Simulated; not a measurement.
# N2OCH6, r2SCAN: a self-consistent calculation at fixed positions

Program: an electronic-structure code (development build), plane waves with its own PAW datasets. The system is an isolated atom, molecule or cluster in a periodic box.

## Input

Lengths are in Å, energies in eV and positions fractional. Keys for the starting density, mixing and convergence are left out.

```yaml
crystal:
  lattice:
    - [12.024962, 0.0, 0.0]
    - [0.0, 14.484243, 0.0]
    - [0.0, 0.0, 12.396441]
  atoms:
    - { symbol: "N", position: [0.470546012, 0.40576488, 0.499518033] }
    - { symbol: "N", position: [0.493826551, 0.474616445, 0.582315801] }
    - { symbol: O, position: [0.578511553, 0.531411007, 0.550195727] }
    - { symbol: C, position: [0.527219028, 0.596464403, 0.480527426] }
    - { symbol: H, position: [0.443511375, 0.349923886, 0.540881053] }
    - { symbol: H, position: [0.421488447, 0.431710949, 0.454740479] }
    - { symbol: H, position: [0.429343528, 0.496982702, 0.591142118] }
    - { symbol: H, position: [0.456735276, 0.631444889, 0.530257398] }
    - { symbol: H, position: [0.57615146, 0.650076114, 0.451224783] }
    - { symbol: H, position: [0.481918534, 0.566361777, 0.408857882] }
kpoints:
  mp_grid: { grid: [1, 1, 1], shift: [0.0, 0.0, 0.0] }
magnetization:
  spin_polarized: false
scf:
  occupations: { method: fixed }
  lower_state_search: "off"
hamiltonian:
  pseudopotentials: { kind: paw }
  xc: r2scan
basis:
  ecutwfc: 500
```

## Result

- Free energy: -1681.2847 eV per cell, -168.1285 eV per atom (its zero depends on the PAW datasets)
- Valence electrons: 26
- k-points at the start of the run: 1
- Spin: not polarised

Electrons near each atom are the smooth valence density's integral over a sphere (radii in Å: N 1.02, O 0.95, C 1.06, H 0.66). The spheres may overlap, only waves up to 11 Å⁻¹ are summed, and the values aren't ionic charges.

| Atom | Electrons |
|---|---|
| N 1 | 5.62 |
| N 2 | 5.80 |
| O 3 | 6.00 |
| C 4 | 4.72 |
| H 5 | 0.97 |
| H 6 | 1.25 |
| H 7 | 1.37 |
| H 8 | 0.82 |
| H 9 | 0.95 |
| H 10 | 0.85 |

Long-wave Fourier components of the smooth valence density, as its integral over the cell times exp(-iG·r), in electrons:

| h k l | d, Å | Re | Im |
|---|---|---|---|
| 0 1 0 | 14.484 | -22.6 | 0.47 |
| 0 0 1 | 12.396 | -23.9 | 3.69 |
| 1 0 0 | 12.025 | -24.0 | 1.50 |
| 0 1 1 | 9.418 | 21.3 | -4.12 |
| 0 1 -1 | 9.418 | 20.0 | 3.27 |
| 1 1 0 | 9.252 | 18.9 | -1.83 |
| 1 -1 0 | 9.252 | 22.8 | -1.22 |
| 1 0 1 | 8.631 | 21.6 | -4.78 |
| 1 0 -1 | 8.631 | 22.5 | 1.97 |
| 1 1 1 | 7.415 | -17.4 | 5.03 |
| 1 1 -1 | 7.415 | -17.1 | -1.61 |
| 1 -1 1 | 7.415 | -19.7 | 4.59 |
| 1 -1 -1 | 7.415 | -22.0 | -2.28 |
| 0 2 0 | 7.242 | 14.2 | -0.53 |

This state isn't known to be the ground state.
